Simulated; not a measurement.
# Co2S2Sb2, PBE: a self-consistent calculation at fixed positions

Program: an electronic-structure code (development build), plane waves with its own PAW datasets. The cell is a crystal's, with a point defect. It was generated, and needn't be a real material.

## Input

Lengths are in Å, energies in eV and positions fractional. Keys for the starting density, mixing and convergence are left out.

```yaml
crystal:
  lattice:
    - [4.707361, 0.004907, 0.052003]
    - [0.005893, 5.913319, 0.032285]
    - [0.038504, 0.019905, 3.643142]
  atoms:
    - { symbol: Co, position: [0.267655, 0.985781, 0.082482] }
    - { symbol: S, position: [0.704757, 0.527971, 0.471139] }
    - { symbol: Sb, position: [0.090724, 0.375462, 0.062295] }
    - { symbol: Sb, position: [0.928347, 0.835212, 0.510587] }
    - { symbol: S, position: [0.467296, 0.640621, 0.966913] }
    - { symbol: Co, position: [0.515426, 0.139295, 0.470905] }
kpoints:
  mp_grid: { grid: [4, 3, 5], shift: [0.0, 0.0, 0.5] }
magnetization:
  spin_polarized: false
scf:
  occupations: { method: fermi_dirac }
  lower_state_search: "off"
hamiltonian:
  pseudopotentials: { kind: paw }
  xc: pbe
basis:
  ecutwfc: 420
```

## Result

- Free energy: -25019.6234 eV per cell, -4169.9372 eV per atom (its zero depends on the PAW datasets)
- Energy extrapolated to zero smearing: -25019.5203 eV per cell
- Valence electrons: 76
- k-points at the start of the run: 31
- Spin: not polarised

Electrons near each atom are the smooth valence density's integral over a sphere (radii in Å: Co 1.39, S 1.32, Sb 1.40). The spheres may overlap, only waves up to 11 Å⁻¹ are summed, and the values aren't ionic charges.

| Atom | Electrons |
|---|---|
| Co 1 | 17.22 |
| S 2 | 5.94 |
| Sb 3 | 13.27 |
| Sb 4 | 13.53 |
| S 5 | 5.65 |
| Co 6 | 16.72 |

Long-wave Fourier components of the smooth valence density, as its integral over the cell times exp(-iG·r), in electrons:

| h k l | d, Å | Re | Im |
|---|---|---|---|
| 0 1 0 | 5.913 | 15.3 | -4.06 |
| 1 0 0 | 4.707 | -1.37 | -11.4 |
| 1 1 0 | 3.686 | -14.2 | 0.15 |
| 1 -1 0 | 3.679 | -3.14 | -18.9 |
| 0 0 1 | 3.642 | -2.31 | -12.5 |
| 0 1 1 | 3.116 | -11.2 | -6.50 |
| 0 1 -1 | 3.086 | -2.08 | 3.51 |
| 0 2 0 | 2.957 | 7.90 | 3.01 |
| 1 0 1 | 2.911 | 0.82 | -22.4 |
| 1 0 -1 | 2.851 | 15.6 | -22.7 |
| 1 1 1 | 2.622 | -5.43 | -23.7 |
| 1 -1 1 | 2.602 | -6.54 | 16.6 |
| 1 -1 -1 | 2.575 | 2.83 | 8.98 |
| 1 1 -1 | 2.561 | 5.07 | -32.1 |

This state isn't known to be the ground state.
